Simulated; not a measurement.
# Cl6Os2, PBE: a self-consistent calculation at fixed positions

Program: an electronic-structure code (development build), plane waves with its own PAW datasets. The cell is a known structure type with other elements put in, at an estimated volume. It was generated, and needn't be a real material.

## Input

Lengths are in Å, energies in eV and positions fractional. Keys for the starting density, mixing and convergence are left out.

```yaml
crystal:
  lattice:
    - [5.841789, 0.0, 0.0]
    - [0.0, 5.841789, 0.0]
    - [0.0, 0.0, 5.841789]
  atoms:
    - { symbol: Cl, position: [0.25, 0.0, 0.5] }
    - { symbol: Cl, position: [0.5, 0.75, 0.0] }
    - { symbol: Cl, position: [0.75, 0.0, 0.5] }
    - { symbol: Cl, position: [0.5, 0.25, 0.0] }
    - { symbol: Cl, position: [0.0, 0.5, 0.75] }
    - { symbol: Cl, position: [0.0, 0.5, 0.25] }
    - { symbol: Os, position: [0.0, 0.0, 0.0] }
    - { symbol: Os, position: [0.5, 0.5, 0.5] }
kpoints:
  mp_grid: { grid: [3, 3, 3], shift: [0.0, 0.0, 0.0] }
magnetization:
  spin_polarized: false
scf:
  occupations: { method: fermi_dirac }
  lower_state_search: "off"
hamiltonian:
  pseudopotentials: { kind: paw }
  xc: pbe
basis:
  ecutwfc: 420
```

## Result

- Free energy: -29232.5752 eV per cell, -3654.0719 eV per atom (its zero depends on the PAW datasets)
- Energy extrapolated to zero smearing: -29232.1515 eV per cell
- Valence electrons: 74
- k-points at the start of the run: 4
- Spin: not polarised

Electrons near each atom are the smooth valence density's integral over a sphere (radii in Å: Cl 1.28, Os 1.40). The spheres may overlap, only waves up to 11 Å⁻¹ are summed, and the values aren't ionic charges.

| Atom | Electrons |
|---|---|
| Cl 1 | 5.97 |
| Cl 2 | 5.97 |
| Cl 3 | 5.97 |
| Cl 4 | 5.97 |
| Cl 5 | 5.97 |
| Cl 6 | 5.97 |
| Os 7 | 13.88 |
| Os 8 | 13.88 |

Long-wave Fourier components of the smooth valence density, as its integral over the cell times exp(-iG·r), in electrons:

| h k l | d, Å | Re | Im |
|---|---|---|---|
| 0 1 1 | 4.131 | 13.2 | 0.00 |
| 0 1 -1 | 4.131 | 13.2 | 0.00 |
| 1 0 1 | 4.131 | 13.2 | 0.00 |
| 1 0 -1 | 4.131 | 13.2 | 0.00 |
| 1 1 0 | 4.131 | 13.2 | 0.00 |
| 1 -1 0 | 4.131 | 13.2 | 0.00 |
| 0 0 2 | 2.921 | 23.9 | 0.00 |
| 0 2 0 | 2.921 | 23.9 | 0.00 |
| 2 0 0 | 2.921 | 23.9 | 0.00 |
| 0 1 2 | 2.612 | 10.9 | 0.00 |
| 0 1 -2 | 2.612 | 10.9 | 0.00 |
| 0 2 1 | 2.612 | -10.9 | 0.00 |
| 0 2 -1 | 2.612 | -10.9 | 0.00 |
| 1 0 2 | 2.612 | -10.9 | 0.00 |

This state isn't known to be the ground state.
